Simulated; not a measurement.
# Cu4Cl4O2, PBE: a self-consistent calculation at fixed positions

Program: an electronic-structure code (development build), plane waves with its own PAW datasets. The cell is disordered. It was generated, and needn't be a real material.

## Input

Lengths are in Å, energies in eV and positions fractional. Keys for the starting density, mixing and convergence are left out.

```yaml
crystal:
  lattice:
    - [5.490683, 0.408063, -0.046792]
    - [0.318038, 5.532649, -0.324609]
    - [0.002957, 0.467345, 6.388233]
  atoms:
    - { symbol: Cu, position: [0.787717, 0.96767, 0.274652] }
    - { symbol: Cu, position: [0.2517, 0.370254, 0.70384] }
    - { symbol: Cu, position: [0.31945, 0.980253, 0.042575] }
    - { symbol: Cu, position: [0.993113, 0.88155, 0.699661] }
    - { symbol: Cl, position: [0.694838, 0.535308, 0.585942] }
    - { symbol: Cl, position: [0.700907, 0.250083, 0.911366] }
    - { symbol: Cl, position: [0.052277, 0.572682, 0.074148] }
    - { symbol: Cl, position: [0.44075, 0.390547, 0.282001] }
    - { symbol: O, position: [0.185692, 0.102851, 0.403426] }
    - { symbol: O, position: [0.497127, 0.959763, 0.605341] }
kpoints:
  mp_grid: { grid: [4, 3, 3], shift: [0.5, 0.0, 0.0] }
magnetization:
  spin_polarized: false
scf:
  occupations: { method: fermi_dirac }
  lower_state_search: "off"
hamiltonian:
  pseudopotentials: { kind: paw }
  xc: pbe
basis:
  ecutwfc: 420
```

## Result

- Free energy: -31941.5191 eV per cell, -3194.1519 eV per atom (its zero depends on the PAW datasets)
- Energy extrapolated to zero smearing: -31941.3453 eV per cell
- Valence electrons: 116
- k-points at the start of the run: 18
- Spin: not polarised

Electrons near each atom are the smooth valence density's integral over a sphere (radii in Å: Cu 1.40, Cl 1.28, O 0.95). The spheres may overlap, only waves up to 11 Å⁻¹ are summed, and the values aren't ionic charges.

| Atom | Electrons |
|---|---|
| Cu 1 | 17.85 |
| Cu 2 | 17.87 |
| Cu 3 | 17.86 |
| Cu 4 | 17.88 |
| Cl 5 | 6.03 |
| Cl 6 | 6.08 |
| Cl 7 | 6.06 |
| Cl 8 | 6.05 |
| O 9 | 5.27 |
| O 10 | 5.22 |

Long-wave Fourier components of the smooth valence density, as its integral over the cell times exp(-iG·r), in electrons:

| h k l | d, Å | Re | Im |
|---|---|---|---|
| 0 0 1 | 6.405 | -1.24 | 9.51 |
| 0 1 0 | 5.503 | 29.6 | -2.73 |
| 1 0 0 | 5.458 | 6.92 | -13.7 |
| 0 1 1 | 4.205 | 8.24 | -15.0 |
| 1 0 -1 | 4.164 | -21.4 | -19.0 |
| 1 1 0 | 4.158 | -6.63 | 21.5 |
| 1 0 1 | 4.145 | 12.1 | 0.47 |
| 0 1 -1 | 4.143 | 4.10 | 15.7 |
| 1 -1 0 | 3.643 | 19.1 | -6.78 |
| 1 1 1 | 3.500 | -5.20 | -11.7 |
| 1 1 -1 | 3.475 | 4.40 | -11.5 |
| 0 0 2 | 3.202 | -20.9 | -21.6 |
| 1 -1 -1 | 3.184 | -32.1 | -21.2 |
| 1 -1 1 | 3.149 | -15.3 | -2.11 |

This state isn't known to be the ground state.
